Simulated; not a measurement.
# Ba2Mo2P2F2, r2SCAN with spin-orbit coupling: a self-consistent calculation at fixed positions

Program: an electronic-structure code (development build), plane waves with its own PAW datasets. The cell is a known structure type with other elements put in, at an estimated volume. It was generated, and needn't be a real material.

## Input

Lengths are in Å, energies in eV and positions fractional. Keys for the starting density, mixing and convergence are left out.

```yaml
crystal:
  lattice:
    - [4.196197, 0.0, 0.0]
    - [0.0, 4.196197, 0.0]
    - [0.0, 0.0, 9.542493]
  atoms:
    - { symbol: Ba, position: [0.25, 0.25, 0.33343] }
    - { symbol: Ba, position: [0.75, 0.75, 0.66657] }
    - { symbol: Mo, position: [0.25, 0.75, 0.0], spin: 2, spin_axis: [0.0, 0.0, 1.0] }
    - { symbol: Mo, position: [0.75, 0.25, 0.0], spin: 2, spin_axis: [0.0, 0.0, 1.0] }
    - { symbol: P, position: [0.75, 0.75, 0.1444] }
    - { symbol: P, position: [0.25, 0.25, 0.8556] }
    - { symbol: F, position: [0.25, 0.75, 0.5] }
    - { symbol: F, position: [0.75, 0.25, 0.5] }
kpoints:
  mp_grid: { grid: [4, 4, 2], shift: [0.5, 0.5, 0.5] }
magnetization:
  noncollinear: true
  spin_orbit: true
scf:
  occupations: { method: fermi_dirac }
hamiltonian:
  pseudopotentials: { kind: paw_fr }
  xc: r2scan
basis:
  ecutwfc: 500
```

## Result

- Free energy: -24973.1332 eV per cell, -3121.6417 eV per atom (its zero depends on the PAW datasets)
- Energy extrapolated to zero smearing: -24973.0693 eV per cell
- Valence electrons: 72
- k-points at the start of the run: 3
- Spin: spinor wavefunctions
- Total spin moment of the cell: about (0.0, 0.0, 2.4) μB

Electrons near each atom are the smooth valence density's integral over a sphere (radii in Å: Ba 1.40, Mo 1.40, P 1.39, F 0.96). The spheres may overlap, only waves up to 11 Å⁻¹ are summed, and the values aren't ionic charges. The spin moments are the program's own, under a smooth weight round each atom that overlaps its neighbours', so an atom can show some of a neighbour's spin and they needn't add up to the total.

| Atom | Electrons | Spin moment (x, y, z), μB |
|---|---|---|
| Ba 1 | 7.37 | 0.00, 0.00, 0.01 |
| Ba 2 | 7.37 | 0.00, 0.00, 0.01 |
| Mo 3 | 12.67 | 0.00, 0.00, 0.76 |
| Mo 4 | 12.67 | 0.00, 0.00, 0.76 |
| P 5 | 4.80 | 0.00, 0.00, 0.05 |
| P 6 | 4.80 | 0.00, 0.00, 0.05 |
| F 7 | 6.74 | 0.00, 0.00, 0.00 |
| F 8 | 6.74 | 0.00, 0.00, 0.00 |

Long-wave Fourier components of the smooth valence density, as its integral over the cell times exp(-iG·r), in electrons:

| h k l | d, Å | Re | Im |
|---|---|---|---|
| 0 0 1 | 9.543 | 9.32 | 0.00 |
| 0 0 2 | 4.771 | 26.8 | 0.00 |
| 0 1 1 | 3.841 | -4.25 | 0.00 |
| 0 1 -1 | 3.841 | 4.25 | 0.00 |
| 1 0 1 | 3.841 | -4.25 | 0.00 |
| 1 0 -1 | 3.841 | 4.25 | 0.00 |
| 0 0 3 | 3.181 | 8.68 | 0.00 |
| 0 1 2 | 3.151 | 10.3 | 0.00 |
| 0 1 -2 | 3.151 | -10.3 | 0.00 |
| 1 0 2 | 3.151 | 10.3 | 0.00 |
| 1 0 -2 | 3.151 | -10.3 | 0.00 |
| 1 1 0 | 2.967 | 15.9 | 0.00 |
| 1 -1 0 | 2.967 | -15.9 | 0.00 |
| 1 1 1 | 2.833 | 4.85 | 0.00 |

This state isn't known to be the ground state.
